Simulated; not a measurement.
# Gd2Hg2, PBE +U: a self-consistent calculation at fixed positions

Program: an electronic-structure code (development build), plane waves with its own PAW datasets. The cell matches entry 1523855 of the Crystallography Open Database, at 0.965 times its volume per atom.

## Input

Lengths are in Å, energies in eV and positions fractional. Keys for the starting density, mixing and convergence are left out.

```yaml
crystal:
  lattice:
    - [3.67547058, 3.67547058, 0.0]
    - [3.67547058, -3.67547058, 0.0]
    - [0.0, 0.0, 3.67547058]
  atoms:
    - { symbol: Gd, position: [0.0, 0.0, 0.0], spin: 7.0 }
    - { symbol: Gd, position: [0.5, 0.5, 0.0], spin: 7.0 }
    - { symbol: Hg, position: [0.0, 0.5, 0.5], spin: 0.0 }
    - { symbol: Hg, position: [0.5, 0.0, 0.5], spin: 0.0 }
kpoints:
  mp_grid: { grid: [4, 4, 5], shift: [0.0, 0.0, 0.5] }
magnetization:
  spin_polarized: true
scf:
  occupations: { method: fermi_dirac }
hamiltonian:
  pseudopotentials: { kind: paw }
  xc: pbe
  hubbard:
    projectors: all-electron-ortho-atomic
    sites: [{ species: Gd, l: f, u_eff: 5.93 }]
basis:
  ecutwfc: 420
```

## Result

- Free energy: -46293.0254 eV per cell, -11573.2564 eV per atom (its zero depends on the PAW datasets)
- Energy extrapolated to zero smearing: -46292.9758 eV per cell
- Valence electrons: 76
- k-points at the start of the run: 18
- Spin: collinear
- Total spin moment of the cell: about 15.4 μB

Electrons near each atom are the smooth valence density's integral over a sphere (radii in Å: Gd 1.40, Hg 1.40). The spheres may overlap, only waves up to 11 Å⁻¹ are summed, and the values aren't ionic charges. The spin moments are the program's own, from other spheres that don't overlap.

| Atom | Electrons | Spin moment, μB |
|---|---|---|
| Gd 1 | 15.70 | 7.32 |
| Gd 2 | 15.70 | 7.32 |
| Hg 3 | 18.72 | 0.05 |
| Hg 4 | 18.72 | 0.05 |

Long-wave Fourier components of the smooth valence density, as its integral over the cell times exp(-iG·r), in electrons:

| h k l | d, Å | Re | Im |
|---|---|---|---|
| 0 0 1 | 3.675 | -4.77 | 0.00 |
| 1 1 0 | 3.675 | -4.77 | 0.00 |
| 1 -1 0 | 3.675 | -4.77 | 0.00 |
| 0 2 0 | 2.599 | 39.8 | 0.00 |
| 1 1 1 | 2.599 | 39.8 | 0.00 |
| 1 1 -1 | 2.599 | 39.8 | 0.00 |
| 1 -1 1 | 2.599 | 39.8 | 0.00 |
| 1 -1 -1 | 2.599 | 39.8 | 0.00 |
| 2 0 0 | 2.599 | 39.8 | 0.00 |
| 0 2 1 | 2.122 | -2.56 | 0.00 |
| 0 2 -1 | 2.122 | -2.56 | 0.00 |
| 2 0 1 | 2.122 | -2.56 | 0.00 |
| 2 0 -1 | 2.122 | -2.56 | 0.00 |
| 0 0 2 | 1.838 | 24.7 | 0.00 |

This state isn't known to be the ground state.
